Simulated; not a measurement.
# Cu8YbAs4, r2SCAN: a self-consistent calculation at fixed positions

Program: an electronic-structure code (development build), plane waves with its own PAW datasets. The cell is a known structure type with other elements put in, at an estimated volume. It was generated, and needn't be a real material.

## Input

Lengths are in Å, energies in eV and positions fractional. Keys for the starting density, mixing and convergence are left out.

```yaml
crystal:
  lattice:
    - [0.0, 0.0, 3.863951]
    - [5.089141, -5.089141, 1.931975]
    - [5.089141, 5.089141, -1.931975]
  atoms:
    - { symbol: Cu, position: [0.3712, 0.6467, 0.3891] }
    - { symbol: Cu, position: [0.0179, 0.6109, 0.6467] }
    - { symbol: Cu, position: [0.6288, 0.3533, 0.6109] }
    - { symbol: Cu, position: [0.9821, 0.3891, 0.3533] }
    - { symbol: Cu, position: [0.672, 0.543, 0.887] }
    - { symbol: Cu, position: [0.215, 0.113, 0.543] }
    - { symbol: Cu, position: [0.328, 0.457, 0.113] }
    - { symbol: Cu, position: [0.785, 0.887, 0.457] }
    - { symbol: Yb, position: [0.0, 0.0, 0.0] }
    - { symbol: As, position: [0.4289, 0.8131, 0.6709] }
    - { symbol: As, position: [0.242, 0.3291, 0.8131] }
    - { symbol: As, position: [0.5711, 0.1869, 0.3291] }
    - { symbol: As, position: [0.758, 0.6709, 0.1869] }
kpoints:
  mp_grid: { grid: [5, 3, 3], shift: [0.0, 0.5, 0.5] }
magnetization:
  spin_polarized: false
scf:
  occupations: { method: fermi_dirac, width: 0.0428 }
  lower_state_search: standard
hamiltonian:
  pseudopotentials: { kind: paw }
  xc: r2scan
basis:
  ecutwfc: 500
```

## Result

- Free energy: -86316.3522 eV per cell, -6639.7194 eV per atom (its zero depends on the PAW datasets)
- Energy extrapolated to zero smearing: -86316.3418 eV per cell
- Valence electrons: 236
- k-points at the start of the run: 23
- Spin: not polarised

Electrons near each atom are the smooth valence density's integral over a sphere (radii in Å: Cu 1.40, Yb 1.40, As 1.40). The spheres may overlap, only waves up to 11 Å⁻¹ are summed, and the values aren't ionic charges.

| Atom | Electrons |
|---|---|
| Cu 1 | 18.92 |
| Cu 2 | 18.92 |
| Cu 3 | 18.92 |
| Cu 4 | 18.92 |
| Cu 5 | 18.86 |
| Cu 6 | 18.86 |
| Cu 7 | 18.86 |
| Cu 8 | 18.86 |
| Yb 9 | 21.89 |
| As 10 | 14.42 |
| As 11 | 14.42 |
| As 12 | 14.42 |
| As 13 | 14.42 |

Long-wave Fourier components of the smooth valence density, as its integral over the cell times exp(-iG·r), in electrons:

| h k l | d, Å | Re | Im |
|---|---|---|---|
| 0 0 1 | 7.197 | -37.3 | 0.00 |
| 0 1 0 | 7.197 | -37.3 | 0.00 |
| 0 1 1 | 5.089 | -7.39 | 0.00 |
| 0 1 -1 | 5.089 | -7.39 | 0.00 |
| 1 0 -1 | 3.612 | 0.48 | 0.00 |
| 1 1 0 | 3.612 | 0.48 | 0.00 |
| 1 1 -1 | 3.612 | 0.48 | 0.00 |
| 1 0 0 | 3.612 | 0.48 | 0.00 |
| 0 0 2 | 3.599 | 18.7 | 0.00 |
| 0 2 0 | 3.599 | 18.7 | 0.00 |
| 0 1 -2 | 3.219 | 31.4 | 0.00 |
| 0 2 -1 | 3.219 | 44.3 | 0.00 |
| 0 1 2 | 3.219 | 44.3 | 0.00 |
| 0 2 1 | 3.219 | 31.4 | 0.00 |

This state isn't known to be the ground state.
